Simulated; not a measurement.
# Ru3TmB2, PBE +U: a self-consistent calculation at fixed positions

Program: an electronic-structure code (development build), plane waves with its own PAW datasets. The cell is disordered. It was generated, and needn't be a real material.

## Input

Lengths are in Å, energies in eV and positions fractional. Keys for the starting density, mixing and convergence are left out.

```yaml
crystal:
  lattice:
    - [3.734077, 0.30237, -0.053216]
    - [1.052916, 4.546027, 1.607362]
    - [0.067686, 0.072347, 4.792716]
  atoms:
    - { symbol: Ru, position: [0.181111, 0.069221, 0.910257], spin: 2.0 }
    - { symbol: Ru, position: [0.941361, 0.844722, 0.432962], spin: 2.0 }
    - { symbol: Ru, position: [0.575664, 0.490477, 0.464756], spin: 2.0 }
    - { symbol: Tm, position: [0.049652, 0.548921, 0.042894], spin: 2.0 }
    - { symbol: B, position: [0.690626, 0.04007, 0.741712] }
    - { symbol: B, position: [0.440589, 0.839526, 0.634091] }
kpoints:
  mp_grid: { grid: [5, 4, 4], shift: [0.5, 0.5, 0.0] }
magnetization:
  spin_polarized: true
scf:
  occupations: { method: fermi_dirac }
  lower_state_search: full
hamiltonian:
  pseudopotentials: { kind: paw }
  xc: pbe
  hubbard:
    projectors: all-electron-ortho-atomic
    sites:
      - { species: Ru, l: d, u: 4.58, j: 0.63 }
      - { species: Tm, l: f, u: 6.92, j: 0.82 }
basis:
  ecutwfc: 420
```

## Result

- Free energy: -30845.7527 eV per cell, -5140.9588 eV per atom (its zero depends on the PAW datasets)
- Energy extrapolated to zero smearing: -30845.6986 eV per cell
- Valence electrons: 77
- k-points at the start of the run: 40
- Spin: collinear
- Total spin moment of the cell: about -0.9 μB

Electrons near each atom are the smooth valence density's integral over a sphere (radii in Å: Ru 1.40, Tm 1.40, B 1.15). The spheres may overlap, only waves up to 11 Å⁻¹ are summed, and the values aren't ionic charges. The spin moments are the program's own, from other spheres that don't overlap.

| Atom | Electrons | Spin moment, μB |
|---|---|---|
| Ru 1 | 15.73 | 0.07 |
| Ru 2 | 15.76 | 0.39 |
| Ru 3 | 15.65 | 0.38 |
| Tm 4 | 21.24 | -1.98 |
| B 5 | 3.49 | -0.01 |
| B 6 | 3.36 | -0.02 |

Long-wave Fourier components of the smooth valence density, as its integral over the cell times exp(-iG·r), in electrons:

| h k l | d, Å | Re | Im |
|---|---|---|---|
| 0 0 1 | 4.478 | 3.42 | -2.45 |
| 0 1 0 | 4.423 | -8.81 | 11.3 |
| 0 1 1 | 3.924 | 4.66 | 4.53 |
| 1 0 0 | 3.574 | 19.3 | -5.29 |
| 1 1 0 | 3.307 | -1.88 | 5.08 |
| 1 0 -1 | 2.950 | 13.7 | -14.2 |
| 1 1 1 | 2.905 | -12.2 | -3.05 |
| 0 1 -1 | 2.702 | -8.59 | -15.1 |
| 1 0 1 | 2.659 | 21.5 | -21.8 |
| 1 1 -1 | 2.469 | -27.7 | -2.72 |
| 1 -1 0 | 2.444 | 4.16 | -12.2 |
| 1 -1 -1 | 2.440 | -18.8 | 1.61 |
| 0 1 2 | 2.367 | -11.5 | 18.0 |
| 0 2 1 | 2.342 | 13.6 | -19.8 |

This state isn't known to be the ground state. An open f shell has many self-consistent states, and a run often ends in a higher one.
